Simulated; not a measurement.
# Ni4Mg8, r2SCAN: a self-consistent calculation at fixed positions

Program: an electronic-structure code (development build), plane waves with its own PAW datasets. The cell is a known structure type with other elements put in, at an estimated volume. It was generated, and needn't be a real material.

## Input

Lengths are in Å, energies in eV and positions fractional. Keys for the starting density, mixing and convergence are left out.

```yaml
crystal:
  lattice:
    - [-4.419805, 2.57489, 0.0]
    - [0.0, 2.57489, 8.893213]
    - [4.419805, 2.57489, 0.0]
  atoms:
    - { symbol: Ni, position: [0.872, 0.256, 0.872] }
    - { symbol: Ni, position: [0.128, 0.744, 0.128] }
    - { symbol: Ni, position: [0.878, 0.244, 0.378] }
    - { symbol: Ni, position: [0.622, 0.756, 0.122] }
    - { symbol: Mg, position: [0.589, 0.822, 0.589] }
    - { symbol: Mg, position: [0.411, 0.178, 0.411] }
    - { symbol: Mg, position: [0.161, 0.678, 0.661] }
    - { symbol: Mg, position: [0.339, 0.322, 0.839] }
    - { symbol: Mg, position: [0.839, 0.0, 0.161] }
    - { symbol: Mg, position: [0.161, 0.0, 0.839] }
    - { symbol: Mg, position: [0.911, 0.5, 0.089] }
    - { symbol: Mg, position: [0.589, 0.5, 0.411] }
kpoints:
  mp_grid: { grid: [4, 2, 4], shift: [0.5, 0.0, 0.5] }
magnetization:
  spin_polarized: false
scf:
  occupations: { method: cold, width: 0.0213 }
  lower_state_search: "off"
hamiltonian:
  pseudopotentials: { kind: paw }
  xc: r2scan
basis:
  ecutwfc: 500
```

## Result

- Free energy: -38793.8489 eV per cell, -3232.8207 eV per atom (its zero depends on the PAW datasets)
- Energy extrapolated to zero smearing: -38793.8488 eV per cell
- Valence electrons: 152
- k-points at the start of the run: 12
- Spin: not polarised

Electrons near each atom are the smooth valence density's integral over a sphere (radii in Å: Ni 1.38, Mg 1.40). The spheres may overlap, only waves up to 11 Å⁻¹ are summed, and the values aren't ionic charges.

| Atom | Electrons |
|---|---|
| Ni 1 | 17.67 |
| Ni 2 | 17.67 |
| Ni 3 | 17.67 |
| Ni 4 | 17.67 |
| Mg 5 | 9.06 |
| Mg 6 | 9.06 |
| Mg 7 | 9.06 |
| Mg 8 | 9.06 |
| Mg 9 | 9.04 |
| Mg 10 | 9.03 |
| Mg 11 | 9.04 |
| Mg 12 | 9.03 |

Long-wave Fourier components of the smooth valence density, as the integral over the cell of the density times exp(-iG·r), in electrons:

| h k l | d, Å | Re | Im |
|---|---|---|---|
| 0 2 0 | 4.447 | -50.5 | 0.00 |
| 0 0 1 | 4.317 | 16.6 | -16.6 |
| 0 1 1 | 4.317 | 16.6 | 16.6 |
| 1 0 0 | 4.317 | 16.6 | 16.6 |
| 1 1 0 | 4.317 | 16.6 | -16.6 |
| 1 1 -1 | 3.958 | -2.33 | 0.00 |
| 1 -1 -1 | 3.958 | -2.33 | 0.00 |
| 0 1 -1 | 3.559 | -12.2 | 12.2 |
| 0 2 1 | 3.559 | -12.2 | 12.2 |
| 1 2 0 | 3.559 | -12.2 | -12.2 |
| 1 -1 0 | 3.559 | -12.2 | 12.2 |
| 0 2 -1 | 2.779 | 3.49 | 3.49 |
| 0 3 1 | 2.779 | 3.49 | 3.49 |
| 1 3 0 | 2.779 | 3.49 | -3.49 |

This state isn't known to be the ground state. Spin polarisation was switched off, and a magnetic state may lie much lower.
